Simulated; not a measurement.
# Se8Y4Rb4F, r2SCAN: a self-consistent calculation at fixed positions

Program: an electronic-structure code (development build), plane waves with its own PAW datasets. The cell is a crystal's, with a point defect. It was generated, and needn't be a real material.

## Input

Lengths are in Å, energies in eV and positions fractional. Keys for the starting density, mixing and convergence are left out.

```yaml
crystal:
  lattice:
    - [6.277399, 3.623102, 0.003004]
    - [-4.184477, 7.245414, -0.001262]
    - [0.003651, 4.831008, 7.878862]
  atoms:
    - { symbol: Se, position: [0.274682, 0.404104, 0.707465] }
    - { symbol: Se, position: [0.251224, 0.898729, 0.696502] }
    - { symbol: Se, position: [0.759383, 0.150431, 0.697931] }
    - { symbol: Se, position: [0.784184, 0.649579, 0.695619] }
    - { symbol: Se, position: [0.235817, 0.339996, 0.299477] }
    - { symbol: Se, position: [0.230154, 0.849428, 0.308648] }
    - { symbol: Se, position: [0.726168, 0.095253, 0.300662] }
    - { symbol: Se, position: [0.727786, 0.591012, 0.318223] }
    - { symbol: "Y", position: [0.000362, 0.008293, 0.498648] }
    - { symbol: "Y", position: [0.996641, 0.499247, 0.499645] }
    - { symbol: "Y", position: [0.497943, 0.753302, 0.505498] }
    - { symbol: "Y", position: [0.497548, 0.243523, 0.503894] }
    - { symbol: Rb, position: [0.008145, 0.002398, 0.006727] }
    - { symbol: Rb, position: [0.009211, 0.502437, 0.992646] }
    - { symbol: Rb, position: [0.516116, 0.750599, 0.996865] }
    - { symbol: Rb, position: [0.500061, 0.253116, 0.993943] }
    - { symbol: F, position: [0.370151, 0.111999, 0.345657] }
kpoints:
  mp_grid: { grid: [3, 3, 3], shift: [0.5, 0.0, 0.0] }
magnetization:
  spin_polarized: false
scf:
  occupations: { method: fermi_dirac }
  lower_state_search: "off"
hamiltonian:
  pseudopotentials: { kind: paw }
  xc: r2scan
total_charge: -2
basis:
  ecutwfc: 500
```

## Result

- Free energy: -73197.9732 eV per cell, -4305.7631 eV per atom (its zero depends on the PAW datasets)
- Energy extrapolated to zero smearing: -73197.9153 eV per cell
- Valence electrons: 217
- k-points at the start of the run: 14
- Spin: not polarised

Electrons near each atom are the smooth valence density's integral over a sphere (radii in Å: Se 1.40, Y 1.40, Rb 1.40, F 0.96). The spheres may overlap, only waves up to 11 Å⁻¹ are summed, and the values aren't ionic charges.

| Atom | Electrons |
|---|---|
| Se 1 | 15.20 |
| Se 2 | 15.24 |
| Se 3 | 15.23 |
| Se 4 | 15.22 |
| Se 5 | 15.31 |
| Se 6 | 15.22 |
| Se 7 | 15.22 |
| Se 8 | 15.23 |
| Y 9 | 8.86 |
| Y 10 | 8.84 |
| Y 11 | 8.83 |
| Y 12 | 8.83 |
| Rb 13 | 7.49 |
| Rb 14 | 7.50 |
| Rb 15 | 7.48 |
| Rb 16 | 7.51 |
| F 17 | 6.81 |

Long-wave Fourier components of the smooth valence density, as its integral over the cell times exp(-iG·r), in electrons:

| h k l | d, Å | Re | Im |
|---|---|---|---|
| 0 0 1 | 7.878 | -51.0 | -3.97 |
| 0 1 0 | 7.391 | 5.72 | -5.35 |
| 0 1 1 | 7.389 | -8.57 | -5.43 |
| 1 0 0 | 6.928 | -4.01 | -5.46 |
| 1 0 1 | 6.181 | -1.72 | 6.20 |
| 1 -1 0 | 5.443 | -0.01 | -10.3 |
| 1 1 1 | 5.441 | -0.76 | 8.57 |
| 1 -1 -1 | 4.739 | 5.05 | 7.64 |
| 1 1 0 | 4.739 | -6.13 | 1.51 |
| 1 0 -1 | 4.578 | 6.11 | -3.88 |
| 0 1 -1 | 4.449 | 1.44 | 6.56 |
| 0 1 2 | 4.448 | 1.86 | 5.75 |
| 1 -1 1 | 4.256 | -2.15 | 6.13 |
| 1 1 2 | 4.255 | 3.87 | -13.2 |

This state isn't known to be the ground state.
